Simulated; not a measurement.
# I2NC5H3, a composed functional: a self-consistent calculation at fixed positions

Program: an electronic-structure code (development build), plane waves with its own PAW datasets. The cell is strained, with displaced atoms. It was generated, and needn't be a real material.

## Input

Lengths are in Å, energies in eV and positions fractional. Keys for the starting density, mixing and convergence are left out.

```yaml
crystal:
  lattice:
    - [-3.395784, -0.016548, 2.935214]
    - [3.542637, 0.037531, 3.096477]
    - [0.141029, 8.791309, 3.04465]
  atoms:
    - { symbol: I, position: [0.029038, 0.022055, 0.650982] }
    - { symbol: I, position: [0.679127, 0.673907, 0.3425] }
    - { symbol: "N", position: [0.792426, 0.787317, 0.998897] }
    - { symbol: C, position: [0.727621, 0.740976, 0.863227] }
    - { symbol: C, position: [0.60664, 0.606653, 0.131562] }
    - { symbol: C, position: [0.53626, 0.518523, 0.856144] }
    - { symbol: C, position: [0.380883, 0.378265, 0.132547] }
    - { symbol: H, position: [0.49, 0.485485, 0.745085] }
    - { symbol: H, position: [0.261745, 0.232518, 0.242865] }
    - { symbol: C, position: [0.339693, 0.340897, 0.003161] }
    - { symbol: H, position: [0.175263, 0.17427, 0.998962] }
kpoints:
  mp_grid: { grid: [4, 4, 2], shift: [0.5, 0.0, 0.0] }
magnetization:
  spin_polarized: false
scf:
  occupations: { method: fermi_dirac }
  lower_state_search: "off"
hamiltonian:
  pseudopotentials: { kind: paw }
  xc: { exchange: { pbe: 0.56, b88: 0.44 }, correlation: pbe }
basis:
  ecutwfc: 420
```

## Result

- Free energy: -16730.9033 eV per cell, -1520.9912 eV per atom (its zero depends on the PAW datasets)
- Energy extrapolated to zero smearing: -16730.9033 eV per cell
- Valence electrons: 62
- k-points at the start of the run: 16
- Spin: not polarised

Electrons near each atom are the smooth valence density's integral over a sphere (radii in Å: I 1.40, N 1.02, C 1.06, H 0.66). The spheres may overlap, only waves up to 11 Å⁻¹ are summed, and the values aren't ionic charges.

| Atom | Electrons |
|---|---|
| I 1 | 15.11 |
| I 2 | 15.12 |
| N 3 | 5.34 |
| C 4 | 4.65 |
| C 5 | 4.60 |
| C 6 | 4.77 |
| C 7 | 4.95 |
| H 8 | 0.81 |
| H 9 | 0.89 |
| C 10 | 4.84 |
| H 11 | 0.97 |

Long-wave Fourier components of the smooth valence density, as its integral over the cell times exp(-iG·r), in electrons:

| h k l | d, Å | Re | Im |
|---|---|---|---|
| 0 0 1 | 8.780 | 1.34 | -0.14 |
| 0 1 1 | 4.520 | -2.07 | 13.0 |
| 0 1 0 | 4.486 | -1.91 | 12.8 |
| 0 0 2 | 4.390 | -4.60 | -0.67 |
| 1 0 0 | 4.314 | -1.78 | 12.5 |
| 1 0 1 | 4.303 | -1.82 | 12.7 |
| 0 1 2 | 3.672 | -14.7 | -17.2 |
| 0 1 -1 | 3.619 | -15.3 | -16.2 |
| 1 0 -1 | 3.549 | -15.6 | -15.3 |
| 1 0 2 | 3.531 | -15.0 | -16.5 |
| 1 -1 0 | 3.466 | 41.2 | -1.23 |
| 1 -1 -1 | 3.241 | 1.18 | 0.40 |
| 1 -1 1 | 3.207 | 1.23 | 0.13 |
| 1 1 1 | 3.013 | -9.24 | 22.5 |

This state isn't known to be the ground state.
